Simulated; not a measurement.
# O4Zr2, revPBE: a self-consistent calculation at fixed positions

Program: an electronic-structure code (development build), plane waves with its own PAW datasets. The cell is strained, with displaced atoms. It was generated, and needn't be a real material.

## Input

Lengths are in Å, energies in eV and positions fractional. Keys for the starting density, mixing and convergence are left out.

```yaml
crystal:
  lattice:
    - [3.71656654, -0.09577504, -0.0058326]
    - [-0.09577504, 3.68744489, 0.05102178]
    - [-0.00841497, 0.07361162, 5.38002201]
  atoms:
    - { symbol: O, position: [0.99859021, 0.51228778, 0.06288902] }
    - { symbol: O, position: [0.00585644, 0.50941605, 0.54485325] }
    - { symbol: O, position: [0.51087639, 0.00665818, 0.45357687] }
    - { symbol: O, position: [0.49995059, 0.00852123, 0.95740203] }
    - { symbol: Zr, position: [0.01350724, 0.0165444, 0.00932586] }
    - { symbol: Zr, position: [0.48766678, 0.47297461, 0.47665593] }
kpoints:
  mp_grid: { grid: [5, 5, 4], shift: [0.5, 0.5, 0.5] }
magnetization:
  spin_polarized: false
scf:
  occupations: { method: fermi_dirac }
  lower_state_search: "off"
hamiltonian:
  pseudopotentials: { kind: paw }
  xc: revpbe
basis:
  ecutwfc: 420
```

## Result

- Free energy: -10655.5460 eV per cell, -1775.9243 eV per atom (its zero depends on the PAW datasets)
- Energy extrapolated to zero smearing: -10655.5460 eV per cell
- Valence electrons: 48
- k-points at the start of the run: 50
- Spin: not polarised

Electrons near each atom are the smooth valence density's integral over a sphere (radii in Å: O 0.95, Zr 1.40). The spheres may overlap, only waves up to 11 Å⁻¹ are summed, and the values aren't ionic charges.

| Atom | Electrons |
|---|---|
| O 1 | 5.93 |
| O 2 | 5.89 |
| O 3 | 5.99 |
| O 4 | 5.92 |
| Zr 5 | 11.35 |
| Zr 6 | 11.50 |

Long-wave Fourier components of the smooth valence density, as its integral over the cell times exp(-iG·r), in electrons:

| h k l | d, Å | Re | Im |
|---|---|---|---|
| 0 0 1 | 5.378 | -0.12 | -2.59 |
| 1 0 0 | 3.713 | -0.01 | -0.98 |
| 0 1 0 | 3.683 | 0.07 | -1.76 |
| 0 1 1 | 3.078 | 12.0 | 1.32 |
| 1 0 -1 | 3.058 | 11.6 | -0.29 |
| 1 0 1 | 3.053 | 11.8 | 0.00 |
| 0 1 -1 | 3.001 | 12.0 | -0.49 |
| 0 0 2 | 2.689 | 24.4 | 0.15 |
| 1 -1 0 | 2.685 | -6.75 | -0.96 |
| 1 1 0 | 2.550 | -6.81 | 1.62 |
| 1 -1 -1 | 2.423 | 0.28 | 0.39 |
| 1 -1 1 | 2.382 | 0.10 | -0.44 |
| 1 1 1 | 2.320 | 0.34 | -2.49 |
| 1 1 -1 | 2.288 | -0.01 | -1.73 |

This state isn't known to be the ground state.
